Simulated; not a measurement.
# CrCl6K2, PBE +U: a self-consistent calculation at fixed positions

Program: an electronic-structure code (development build), plane waves with its own PAW datasets. The cell is a known structure type with other elements put in, then strained and with its atoms displaced. It was generated, and needn't be a real material.

## Input

Lengths are in Å, energies in eV and positions fractional. Keys for the starting density, mixing and convergence are left out.

```yaml
crystal:
  lattice:
    - [0.006458, 4.762305, 4.729581]
    - [4.949985, -0.103953, 4.839992]
    - [4.981025, 4.903755, -0.134992]
  atoms:
    - { symbol: Cr, position: [0.998332, 0.999068, 0.996511] }
    - { symbol: Cl, position: [0.775541, 0.231485, 0.238139] }
    - { symbol: Cl, position: [0.23348, 0.777081, 0.239089] }
    - { symbol: Cl, position: [0.246521, 0.762719, 0.739295] }
    - { symbol: Cl, position: [0.764616, 0.244161, 0.745276] }
    - { symbol: Cl, position: [0.22454, 0.235495, 0.785595] }
    - { symbol: Cl, position: [0.746903, 0.782659, 0.238839] }
    - { symbol: K, position: [0.249133, 0.243473, 0.249724] }
    - { symbol: K, position: [0.743321, 0.735864, 0.747794] }
kpoints:
  mp_grid: { grid: [3, 3, 3], shift: [0.5, 0.0, 0.5] }
magnetization:
  spin_polarized: true
scf:
  occupations: { method: fermi_dirac }
hamiltonian:
  pseudopotentials: { kind: paw }
  xc: pbe
  hubbard:
    projectors: atomic
    sites: [{ species: Cr, l: d, u_eff: 5.16 }]
    double_counting: amf
basis:
  ecutwfc: 420
```

## Result

- Free energy: -12944.0290 eV per cell, -1438.2254 eV per atom (its zero depends on the PAW datasets)
- Energy extrapolated to zero smearing: -12944.0267 eV per cell
- Valence electrons: 74
- k-points at the start of the run: 14
- Spin: collinear, with every site's spin moment under 0.01 μB

Electrons near each atom are the smooth valence density's integral over a sphere (radii in Å: Cr 1.40, Cl 1.28, K 1.40). The spheres may overlap, only waves up to 11 Å⁻¹ are summed, and the values aren't ionic charges.

| Atom | Electrons |
|---|---|
| Cr 1 | 13.36 |
| Cl 2 | 6.21 |
| Cl 3 | 6.20 |
| Cl 4 | 6.19 |
| Cl 5 | 6.19 |
| Cl 6 | 6.23 |
| Cl 7 | 6.22 |
| K 8 | 7.79 |
| K 9 | 7.79 |

Eigenvalues of the Hubbard occupation matrices (spin up; spin down):

- Cr 1 3d: 0.15 0.26 0.60 0.67 0.99; 0.15 0.26 0.60 0.67 0.99

Long-wave Fourier components of the smooth valence density, as its integral over the cell times exp(-iG·r), in electrons:

| h k l | d, Å | Re | Im |
|---|---|---|---|
| 0 0 1 | 5.776 | 14.0 | 0.16 |
| 0 1 0 | 5.728 | 15.8 | -0.12 |
| 1 1 1 | 5.564 | 13.8 | 0.49 |
| 1 0 0 | 5.555 | 14.7 | 0.12 |
| 0 1 1 | 4.962 | 8.56 | -3.32 |
| 1 0 1 | 4.880 | 8.70 | -0.50 |
| 1 1 0 | 4.848 | 9.00 | -2.59 |
| 0 1 -1 | 3.529 | 13.3 | 0.88 |
| 1 1 2 | 3.492 | 12.6 | -0.31 |
| 1 0 -1 | 3.476 | 13.2 | -0.47 |
| 1 -1 0 | 3.467 | 13.0 | 0.91 |
| 1 2 1 | 3.459 | 12.8 | 2.12 |
| 2 1 1 | 3.356 | 12.7 | 1.09 |
| 0 1 2 | 3.006 | 9.36 | 0.10 |

This state isn't known to be the ground state.
